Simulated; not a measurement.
# In2H5, r2SCAN: a self-consistent calculation at fixed positions

Program: an electronic-structure code (development build), plane waves with its own PAW datasets. The cell is a crystal's, with a point defect. It was generated, and needn't be a real material.

## Input

Lengths are in Å, energies in eV and positions fractional. Keys for the starting density, mixing and convergence are left out.

```yaml
crystal:
  lattice:
    - [2.389073, 4.03859, 0.08412]
    - [2.413346, -4.052631, -0.055843]
    - [1.547008, -0.079448, -4.410029]
  atoms:
    - { symbol: In, position: [0.160383, 0.82194, 0.502271] }
    - { symbol: In, position: [0.83464, 0.169549, 0.504305] }
    - { symbol: H, position: [0.587917, 0.936932, 0.263575] }
    - { symbol: H, position: [0.083898, 0.439452, 0.730823] }
    - { symbol: H, position: [0.960416, 0.609199, 0.243608] }
    - { symbol: H, position: [0.755412, 0.769867, 0.745513] }
    - { symbol: H, position: [0.229803, 0.220422, 0.263697] }
kpoints:
  mp_grid: { grid: [5, 5, 4], shift: [0.0, 0.0, 0.0] }
magnetization:
  spin_polarized: false
scf:
  occupations: { method: tetrahedron }
  lower_state_search: "off"
hamiltonian:
  pseudopotentials: { kind: paw }
  xc: r2scan
basis:
  ecutwfc: 500
```

## Result

- Free energy: -11298.7401 eV per cell, -1614.1057 eV per atom (its zero depends on the PAW datasets)
- Valence electrons: 31
- k-points at the start of the run: 51
- Spin: not polarised

Electrons near each atom are the smooth valence density's integral over a sphere (radii in Å: In 1.40, H 0.66). The spheres may overlap, only waves up to 11 Å⁻¹ are summed, and the values aren't ionic charges.

| Atom | Electrons |
|---|---|
| In 1 | 11.85 |
| In 2 | 11.77 |
| H 3 | 0.67 |
| H 4 | 0.71 |
| H 5 | 0.69 |
| H 6 | 0.67 |
| H 7 | 0.68 |

Long-wave Fourier components of the smooth valence density, as its integral over the cell times exp(-iG·r), in electrons:

| h k l | d, Å | Re | Im |
|---|---|---|---|
| 0 0 1 | 4.417 | -19.7 | -0.42 |
| 1 -1 0 | 4.044 | -9.45 | 0.80 |
| 1 0 0 | 3.969 | 10.5 | 0.38 |
| 0 1 0 | 3.950 | 8.08 | 0.81 |
| 0 1 1 | 3.514 | -8.23 | -0.83 |
| 1 0 1 | 3.446 | -9.39 | 0.60 |
| 1 -1 -1 | 3.035 | 8.66 | -0.42 |
| 1 -1 1 | 2.933 | 6.91 | -0.01 |
| 1 0 -1 | 2.624 | -6.43 | -0.60 |
| 0 1 -1 | 2.584 | -5.74 | 0.45 |
| 1 1 1 | 2.355 | -11.6 | 0.25 |
| 2 -1 0 | 2.324 | -11.9 | -0.60 |
| 1 -2 0 | 2.312 | -11.2 | 1.02 |
| 1 1 0 | 2.271 | 8.54 | 0.83 |

This state isn't known to be the ground state.
